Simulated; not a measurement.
# YRu2Ge2, a composed functional: a self-consistent calculation at fixed positions

Program: an electronic-structure code (development build), plane waves with its own PAW datasets. The cell matches entry 1538035 of the Crystallography Open Database, at 0.984 times its volume per atom.

## Input

Lengths are in Å, energies in eV and positions fractional. Keys for the starting density, mixing and convergence are left out.

```yaml
crystal:
  lattice:
    - [0.0, 4.201753, 0.0]
    - [4.201753, 0.0, 0.0]
    - [2.100877, 2.100877, -4.891438]
  atoms:
    - { symbol: "Y", position: [0.0, 0.0, 0.0] }
    - { symbol: Ru, position: [0.75, 0.25, 0.5] }
    - { symbol: Ru, position: [0.25, 0.75, 0.5] }
    - { symbol: Ge, position: [0.371, 0.371, 0.258] }
    - { symbol: Ge, position: [0.629, 0.629, 0.742] }
kpoints:
  mp_grid: { grid: [3, 3, 3], shift: [0, 0, 0] }
magnetization:
  spin_polarized: false
scf:
  occupations: { method: gaussian, width: 0.0175 }
hamiltonian:
  pseudopotentials: { kind: paw }
  xc: { preset: r2scan0, exx: 0.167 }
basis:
  ecutwfc: 500
```

## Result

The hybrid ran on the mesh above. Its free energy and density were then corrected to a 5×5×4 mesh, by adding the change that an r2SCAN run showed between the two meshes.

- Free energy: -24247.0663 eV per cell, -4849.4133 eV per atom (its zero depends on the PAW datasets)
- Valence electrons: 71
- k-points at the start of the run: 6
- Spin: not polarised

Electrons near each atom are the smooth valence density's integral over a sphere (radii in Å: Y 1.40, Ru 1.40, Ge 1.40). The spheres may overlap, only waves up to 11 Å⁻¹ are summed, and the values aren't ionic charges.

| Atom | Electrons |
|---|---|
| Y 1 | 8.74 |
| Ru 2 | 15.51 |
| Ru 3 | 15.51 |
| Ge 4 | 13.61 |
| Ge 5 | 13.61 |

Long-wave Fourier components of the smooth valence density, as its integral over the cell times exp(-iG·r), in electrons:

| h k l | d, Å | Re | Im |
|---|---|---|---|
| 0 0 1 | 4.891 | -19.7 | 0.00 |
| 0 1 0 | 3.861 | -8.45 | 0.00 |
| 1 0 0 | 3.861 | -8.45 | 0.00 |
| 0 1 1 | 3.861 | -8.45 | 0.00 |
| 1 0 1 | 3.861 | -8.45 | 0.00 |
| 1 1 1 | 2.971 | 5.15 | 0.00 |
| 1 -1 0 | 2.971 | 5.15 | 0.00 |
| 0 1 -1 | 2.576 | 17.6 | 0.00 |
| 1 0 -1 | 2.576 | 17.6 | 0.00 |
| 0 1 2 | 2.576 | 17.6 | 0.00 |
| 1 0 2 | 2.576 | 17.6 | 0.00 |
| 1 1 0 | 2.539 | 19.5 | 0.00 |
| 1 1 2 | 2.539 | 19.6 | 0.00 |
| 1 -1 1 | 2.539 | 19.6 | 0.00 |

This state isn't known to be the ground state.
